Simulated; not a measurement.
# As2IMoCa4, LDA with spin-orbit coupling: a self-consistent calculation at fixed positions

Program: an electronic-structure code (development build), plane waves with its own PAW datasets. The cell is a crystal's, with a point defect. It was generated, and needn't be a real material.

## Input

Lengths are in Å, energies in eV and positions fractional. Keys for the starting density, mixing and convergence are left out.

```yaml
crystal:
  lattice:
    - [6.274592, 3.608159, -0.033708]
    - [-2.072729, 3.575594, 0.007591]
    - [-2.117023, 1.1811, 7.01883]
  atoms:
    - { symbol: As, position: [0.241361, 0.225013, 0.484827] }
    - { symbol: As, position: [0.755953, 0.736892, 0.50294] }
    - { symbol: I, position: [0.006881, 0.961959, 0.96993] }
    - { symbol: Mo, position: [0.481632, 0.577666, 0.975969], spin: 2, spin_axis: [-0.28509, 0.15906, 0.94521] }
    - { symbol: Ca, position: [0.079084, 0.646868, 0.699987] }
    - { symbol: Ca, position: [0.623721, 0.099022, 0.727055] }
    - { symbol: Ca, position: [0.365012, 0.862993, 0.325624] }
    - { symbol: Ca, position: [0.898835, 0.366026, 0.330685] }
kpoints:
  mp_grid: { grid: [3, 5, 3], shift: [0.0, 0.0, 0.5] }
magnetization:
  noncollinear: true
  spin_orbit: true
scf:
  occupations: { method: gaussian, width: 0.0334 }
hamiltonian:
  pseudopotentials: { kind: paw_fr }
  xc: lda
basis:
  ecutwfc: 420
```

## Result

- Free energy: -28842.1112 eV per cell, -3605.2639 eV per atom (its zero depends on the PAW datasets)
- Energy extrapolated to zero smearing: -28842.1111 eV per cell
- Valence electrons: 101
- k-points at the start of the run: 45
- Spin: spinor wavefunctions
- Total spin moment of the cell: about (3.4, 2.8, 2.4) μB

Electrons near each atom are the smooth valence density's integral over a sphere (radii in Å: As 1.40, I 1.40, Mo 1.40, Ca 1.40). The spheres may overlap, only waves up to 11 Å⁻¹ are summed, and the values aren't ionic charges. The spin moments are the program's own, under a smooth weight round each atom that overlaps its neighbours', so an atom can show some of a neighbour's spin and they needn't add up to the total.

| Atom | Electrons | Spin moment (x, y, z), μB |
|---|---|---|
| As 1 | 14.39 | 0.03, 0.03, 0.02 |
| As 2 | 14.37 | 0.03, 0.02, 0.02 |
| I 3 | 15.21 | 0.01, 0.01, 0.01 |
| Mo 4 | 12.29 | 1.90, 1.56, 1.35 |
| Ca 5 | 8.75 | 0.02, 0.02, 0.01 |
| Ca 6 | 8.62 | 0.07, 0.06, 0.05 |
| Ca 7 | 8.70 | 0.02, 0.01, 0.01 |
| Ca 8 | 8.70 | 0.02, 0.01, 0.01 |

Long-wave Fourier components of the smooth valence density, as its integral over the cell times exp(-iG·r), in electrons:

| h k l | d, Å | Re | Im |
|---|---|---|---|
| 1 0 0 | 7.122 | 6.86 | -1.48 |
| 0 0 1 | 7.009 | -12.9 | 5.23 |
| 1 0 -1 | 5.512 | 3.69 | -2.21 |
| 1 0 1 | 4.602 | -4.57 | -0.07 |
| 0 1 1 | 3.968 | -0.58 | 8.56 |
| 0 1 0 | 3.960 | 5.69 | 9.17 |
| 2 0 0 | 3.561 | 2.51 | 1.35 |
| 1 -1 -1 | 3.548 | 1.94 | 2.74 |
| 1 1 0 | 3.534 | -4.50 | -3.93 |
| 0 0 2 | 3.505 | 23.1 | 13.7 |
| 2 0 -1 | 3.432 | 18.2 | -8.56 |
| 1 0 -2 | 3.394 | -0.40 | -2.80 |
| 1 -1 0 | 3.393 | 15.7 | -0.92 |
| 1 1 1 | 3.390 | 17.8 | 6.80 |

This state isn't known to be the ground state.
